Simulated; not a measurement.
# H4Ca8N4, a composed functional: a self-consistent calculation at fixed positions

Program: an electronic-structure code (development build), plane waves with its own PAW datasets. The cell is a slab in vacuum. It was generated, and needn't be a real material.

## Input

Lengths are in Å, energies in eV and positions fractional. Keys for the starting density, mixing and convergence are left out.

```yaml
crystal:
  lattice:
    - [7.093464, 0.0, 0.0]
    - [0.00449, -9.932482, 0.0]
    - [0.0, 0.0, 19.40051816]
  atoms:
    - { symbol: H, position: [0.372439, 0.372972, 0.54775655] }
    - { symbol: H, position: [0.595766, 0.625395, 0.4623971] }
    - { symbol: H, position: [0.120571, 0.124761, 0.45459534] }
    - { symbol: H, position: [0.905616, 0.395097, 0.54471124] }
    - { symbol: Ca, position: [0.884865, 0.631283, 0.55295492] }
    - { symbol: Ca, position: [0.113175, 0.41112, 0.43813263] }
    - { symbol: Ca, position: [0.66176, 0.385702, 0.46641644] }
    - { symbol: Ca, position: [0.374993, 0.136454, 0.56084013] }
    - { symbol: Ca, position: [0.154441, 0.870035, 0.46621312] }
    - { symbol: Ca, position: [0.880568, 0.125665, 0.54080168] }
    - { symbol: Ca, position: [0.352396, 0.615311, 0.56124957] }
    - { symbol: Ca, position: [0.626822, 0.872653, 0.45657197] }
    - { symbol: "N", position: [0.368291, 0.882945, 0.56186737] }
    - { symbol: "N", position: [0.60546, 0.102672, 0.45855923] }
    - { symbol: "N", position: [0.157608, 0.625029, 0.47050075] }
    - { symbol: "N", position: [0.843809, 0.869709, 0.56013384] }
kpoints:
  mp_grid: { grid: [3, 2, 1], shift: [0.5, 0.5, 0.0] }
magnetization:
  spin_polarized: false
scf:
  occupations: { method: fermi_dirac }
  lower_state_search: "off"
hamiltonian:
  pseudopotentials: { kind: paw }
  xc: { exchange: { rpbe: 0.16, rpw86: 0.84 }, correlation: lyp }
efield:
  axis: 3
  dipole_correction: true
basis:
  ecutwfc: 420
```

## Result

- Free energy: -16296.3504 eV per cell, -1018.5219 eV per atom (its zero depends on the PAW datasets)
- Energy extrapolated to zero smearing: -16296.2162 eV per cell
- Valence electrons: 104
- k-points at the start of the run: 3
- Spin: not polarised

Electrons near each atom are the smooth valence density's integral over a sphere (radii in Å: H 0.66, Ca 1.40, N 1.02). The spheres may overlap, only waves up to 11 Å⁻¹ are summed, and the values aren't ionic charges.

| Atom | Electrons |
|---|---|
| H 1 | 0.64 |
| H 2 | 0.63 |
| H 3 | 0.62 |
| H 4 | 0.65 |
| Ca 5 | 8.51 |
| Ca 6 | 8.51 |
| Ca 7 | 8.41 |
| Ca 8 | 8.42 |
| Ca 9 | 8.50 |
| Ca 10 | 8.46 |
| Ca 11 | 8.53 |
| Ca 12 | 8.52 |
| N 13 | 4.48 |
| N 14 | 4.53 |
| N 15 | 4.70 |
| N 16 | 4.49 |

Long-wave Fourier components of the smooth valence density, as the integral over the cell of the density times exp(-iG·r), in electrons:

| h k l | d, Å | Re | Im |
|---|---|---|---|
| 0 0 1 | 19.401 | -97.4 | 4.14 |
| 0 1 0 | 9.932 | 3.74 | 8.12 |
| 0 0 2 | 9.700 | 79.6 | -6.86 |
| 0 1 1 | 8.841 | -6.45 | -5.03 |
| 0 1 -1 | 8.841 | -0.83 | -10.2 |
| 1 0 0 | 7.093 | 0.59 | -1.50 |
| 0 1 2 | 6.940 | 8.07 | 1.74 |
| 0 1 -2 | 6.940 | -1.38 | 10.7 |
| 1 0 1 | 6.662 | 0.25 | -0.20 |
| 1 0 -1 | 6.662 | -1.65 | 2.10 |
| 0 0 3 | 6.467 | -54.9 | 7.31 |
| 1 1 0 | 5.774 | -1.97 | 7.78 |
| 1 -1 0 | 5.771 | -13.0 | 1.61 |
| 1 0 2 | 5.726 | -0.62 | 2.23 |

This state isn't known to be the ground state.
